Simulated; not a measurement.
# O5AgBiBa2, r2SCAN: a self-consistent calculation at fixed positions

Program: an electronic-structure code (development build), plane waves with its own PAW datasets. The cell is a known structure type with other elements put in, then strained and with its atoms displaced. It was generated, and needn't be a real material.

## Input

Lengths are in Å, energies in eV and positions fractional. Keys for the starting density, mixing and convergence are left out.

```yaml
crystal:
  lattice:
    - [3.959774, -0.098345, -0.115871]
    - [-0.098345, 3.942475, 0.008283]
    - [-0.287119, 0.020524, 9.845396]
  atoms:
    - { symbol: O, position: [0.473999, 0.491748, 0.989339], spin: 0.1111 }
    - { symbol: Ag, position: [0.024601, 0.014533, 0.509168], spin: 0.1111 }
    - { symbol: O, position: [0.512955, 0.979887, 0.501403], spin: 0.1111 }
    - { symbol: O, position: [0.990562, 0.489041, 0.507521], spin: 0.1111 }
    - { symbol: Bi, position: [0.983324, 0.01065, 0.008178], spin: 0.1111 }
    - { symbol: O, position: [0.97327, 0.996787, 0.304509], spin: 0.1111 }
    - { symbol: O, position: [0.983979, 0.005223, 0.71003], spin: 0.1111 }
    - { symbol: Ba, position: [0.519067, 0.479598, 0.302623], spin: 0.1111 }
    - { symbol: Ba, position: [0.497334, 0.500654, 0.690488], spin: 0.1111 }
kpoints:
  mp_grid: { grid: [5, 5, 2], shift: [0.5, 0.0, 0.5] }
magnetization:
  spin_polarized: true
scf:
  occupations: { method: fermi_dirac, width: 0.0817 }
hamiltonian:
  pseudopotentials: { kind: paw }
  xc: r2scan
basis:
  ecutwfc: 500
total_charge: 1.0
```

## Result

- Free energy: -34794.9481 eV per cell, -3866.1053 eV per atom (its zero depends on the PAW datasets)
- Energy extrapolated to zero smearing: -34794.9207 eV per cell
- Valence electrons: 83
- k-points at the start of the run: 25
- Spin: collinear, with every site's spin moment under 0.01 μB

Electrons near each atom are the smooth valence density's integral over a sphere (radii in Å: O 0.95, Ag 1.40, Bi 1.40, Ba 1.40). The spheres may overlap, only waves up to 11 Å⁻¹ are summed, and the values aren't ionic charges.

| Atom | Electrons |
|---|---|
| O 1 | 5.40 |
| Ag 2 | 18.91 |
| O 3 | 5.69 |
| O 4 | 5.71 |
| Bi 5 | 12.28 |
| O 6 | 5.57 |
| O 7 | 5.56 |
| Ba 8 | 7.37 |
| Ba 9 | 7.41 |

Long-wave Fourier components of the smooth valence density, as its integral over the cell times exp(-iG·r), in electrons:

| h k l | d, Å | Re | Im |
|---|---|---|---|
| 0 0 1 | 9.833 | -19.8 | 1.11 |
| 0 0 2 | 4.916 | 24.2 | -2.42 |
| 1 0 0 | 3.951 | 18.8 | 0.56 |
| 0 1 0 | 3.939 | 19.0 | -2.66 |
| 1 0 -1 | 3.742 | -10.3 | 0.66 |
| 0 1 1 | 3.659 | -9.56 | 0.22 |
| 0 1 -1 | 3.654 | -9.04 | 0.37 |
| 1 0 1 | 3.594 | -8.04 | 1.39 |
| 0 0 3 | 3.278 | 5.11 | 2.12 |
| 1 0 -2 | 3.171 | 14.8 | -0.21 |
| 0 1 2 | 3.077 | 13.7 | -2.77 |
| 0 1 -2 | 3.071 | 13.7 | 0.33 |
| 1 0 2 | 2.996 | 12.7 | -4.66 |
| 1 -1 0 | 2.861 | 29.8 | 2.44 |

This state isn't known to be the ground state.
